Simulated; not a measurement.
# Hg2Cd2Br2Se4, PBEsol: a self-consistent calculation at fixed positions

Program: an electronic-structure code (development build), plane waves with its own PAW datasets. The cell is a known structure type with other elements put in, at an estimated volume. It was generated, and needn't be a real material.

## Input

Lengths are in Å, energies in eV and positions fractional. Keys for the starting density, mixing and convergence are left out.

```yaml
crystal:
  lattice:
    - [0.0, 3.99575, 0.0]
    - [6.575554, -1.997875, 0.0]
    - [0.190233, 0.0, -9.818291]
  atoms:
    - { symbol: Hg, position: [0.28673, 0.57346, 0.31185] }
    - { symbol: Hg, position: [0.71327, 0.42654, 0.68815] }
    - { symbol: Cd, position: [0.0, 0.0, 0.0] }
    - { symbol: Cd, position: [0.0, 0.0, 0.5] }
    - { symbol: Br, position: [0.36487, 0.72974, 0.92411] }
    - { symbol: Br, position: [0.63513, 0.27026, 0.07589] }
    - { symbol: Se, position: [0.35424, 0.70848, 0.54971] }
    - { symbol: Se, position: [0.64576, 0.29152, 0.45029] }
    - { symbol: Se, position: [0.91539, 0.83078, 0.25877] }
    - { symbol: Se, position: [0.08461, 0.16922, 0.74123] }
kpoints:
  mp_grid: { grid: [5, 3, 2], shift: [0.5, 0.5, 0.0] }
magnetization:
  spin_polarized: false
scf:
  occupations: { method: fermi_dirac }
  lower_state_search: "off"
hamiltonian:
  pseudopotentials: { kind: paw }
  xc: pbesol
basis:
  ecutwfc: 420
```

## Result

- Free energy: -70875.3527 eV per cell, -7087.5353 eV per atom (its zero depends on the PAW datasets)
- Energy extrapolated to zero smearing: -70875.2204 eV per cell
- Valence electrons: 158
- k-points at the start of the run: 16
- Spin: not polarised

Electrons near each atom are the smooth valence density's integral over a sphere (radii in Å: Hg 1.40, Cd 1.40, Br 1.40, Se 1.40). The spheres may overlap, only waves up to 11 Å⁻¹ are summed, and the values aren't ionic charges.

| Atom | Electrons |
|---|---|
| Hg 1 | 18.57 |
| Hg 2 | 18.57 |
| Cd 3 | 18.63 |
| Cd 4 | 18.76 |
| Br 5 | 5.99 |
| Br 6 | 5.99 |
| Se 7 | 14.92 |
| Se 8 | 14.92 |
| Se 9 | 14.95 |
| Se 10 | 14.95 |

Long-wave Fourier components of the smooth valence density, as its integral over the cell times exp(-iG·r), in electrons:

| h k l | d, Å | Re | Im |
|---|---|---|---|
| 0 0 1 | 9.818 | -33.7 | 0.00 |
| 0 1 0 | 6.574 | 9.39 | 0.00 |
| 0 1 1 | 5.512 | 41.8 | 0.00 |
| 0 1 -1 | 5.415 | -8.82 | 0.00 |
| 0 0 2 | 4.909 | 11.2 | 0.00 |
| 0 1 2 | 3.971 | 27.8 | 0.00 |
| 0 1 -2 | 3.897 | 36.2 | 0.00 |
| 1 0 0 | 3.823 | 24.8 | 0.00 |
| 1 -1 0 | 3.823 | 24.8 | 0.00 |
| 1 0 1 | 3.569 | 5.96 | 0.00 |
| 1 -1 -1 | 3.569 | 5.96 | 0.00 |
| 1 0 -1 | 3.556 | 15.5 | 0.00 |
| 1 -1 1 | 3.556 | 15.5 | 0.00 |
| 0 2 0 | 3.287 | 6.00 | 0.00 |

This state isn't known to be the ground state.
